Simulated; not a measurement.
# Li4Y4O7, r2SCAN: a self-consistent calculation at fixed positions

Program: an electronic-structure code (development build), plane waves with its own PAW datasets. The cell is a crystal's, with a point defect. It was generated, and needn't be a real material.

## Input

Lengths are in Å, energies in eV and positions fractional. Keys for the starting density, mixing and convergence are left out.

```yaml
crystal:
  lattice:
    - [6.216724, -0.010771, 0.13511]
    - [-0.010886, 6.030598, -0.039844]
    - [-2.918834, -0.029791, 5.170745]
  atoms:
    - { symbol: Li, position: [0.264436, 0.620726, 0.005846] }
    - { symbol: Li, position: [0.752673, 0.143412, 0.50639] }
    - { symbol: Li, position: [0.750367, 0.367787, 0.007925] }
    - { symbol: Li, position: [0.262287, 0.872346, 0.493182] }
    - { symbol: "Y", position: [0.253256, 0.122665, 0.008594] }
    - { symbol: "Y", position: [0.775174, 0.619967, 0.506401] }
    - { symbol: "Y", position: [0.751554, 0.874446, 0.999248] }
    - { symbol: "Y", position: [0.24859, 0.375038, 0.504816] }
    - { symbol: O, position: [0.989666, 0.145537, 0.210218] }
    - { symbol: O, position: [0.99774, 0.653307, 0.296255] }
    - { symbol: O, position: [0.009763, 0.350114, 0.695589] }
    - { symbol: O, position: [0.44691, 0.087838, 0.757445] }
    - { symbol: O, position: [0.556503, 0.601399, 0.763281] }
    - { symbol: O, position: [0.543146, 0.895389, 0.246003] }
    - { symbol: O, position: [0.460454, 0.404775, 0.257527] }
kpoints:
  mp_grid: { grid: [4, 3, 4], shift: [0.0, 0.5, 0.5] }
magnetization:
  spin_polarized: false
scf:
  occupations: { method: methfessel_paxton, width: 0.0134 }
  lower_state_search: "off"
hamiltonian:
  pseudopotentials: { kind: paw }
  xc: r2scan
basis:
  ecutwfc: 500
```

## Result

- Free energy: -20263.8366 eV per cell, -1350.9224 eV per atom (its zero depends on the PAW datasets)
- Energy extrapolated to zero smearing: -20263.8366 eV per cell
- Valence electrons: 98
- k-points at the start of the run: 24
- Spin: not polarised

Electrons near each atom are the smooth valence density's integral over a sphere (radii in Å: Li 1.40, Y 1.40, O 0.95). The spheres may overlap, only waves up to 11 Å⁻¹ are summed, and the values aren't ionic charges.

| Atom | Electrons |
|---|---|
| Li 1 | 2.97 |
| Li 2 | 3.13 |
| Li 3 | 3.15 |
| Li 4 | 3.19 |
| Y 5 | 9.06 |
| Y 6 | 9.10 |
| Y 7 | 9.26 |
| Y 8 | 9.13 |
| O 9 | 5.76 |
| O 10 | 5.77 |
| O 11 | 5.79 |
| O 12 | 5.75 |
| O 13 | 5.75 |
| O 14 | 5.73 |
| O 15 | 5.75 |

Long-wave Fourier components of the smooth valence density, as its integral over the cell times exp(-iG·r), in electrons:

| h k l | d, Å | Re | Im |
|---|---|---|---|
| 0 1 0 | 6.030 | -3.24 | -3.97 |
| 1 0 0 | 5.480 | -3.50 | 0.32 |
| 0 0 1 | 5.233 | -1.42 | -5.40 |
| 1 0 -1 | 5.209 | -4.17 | 5.52 |
| 1 -1 0 | 4.075 | 13.2 | 3.39 |
| 1 1 0 | 4.037 | -20.5 | -4.52 |
| 0 1 -1 | 3.978 | 13.1 | 2.92 |
| 1 1 -1 | 3.950 | -5.48 | 3.01 |
| 1 -1 -1 | 3.934 | 3.07 | 4.10 |
| 0 1 1 | 3.927 | 20.2 | -3.12 |
| 1 0 1 | 3.119 | -3.11 | -3.73 |
| 2 0 -1 | 3.104 | -2.73 | 4.07 |
| 0 2 0 | 3.015 | 1.96 | -3.90 |
| 1 0 -2 | 2.969 | 6.67 | 3.51 |

This state isn't known to be the ground state.
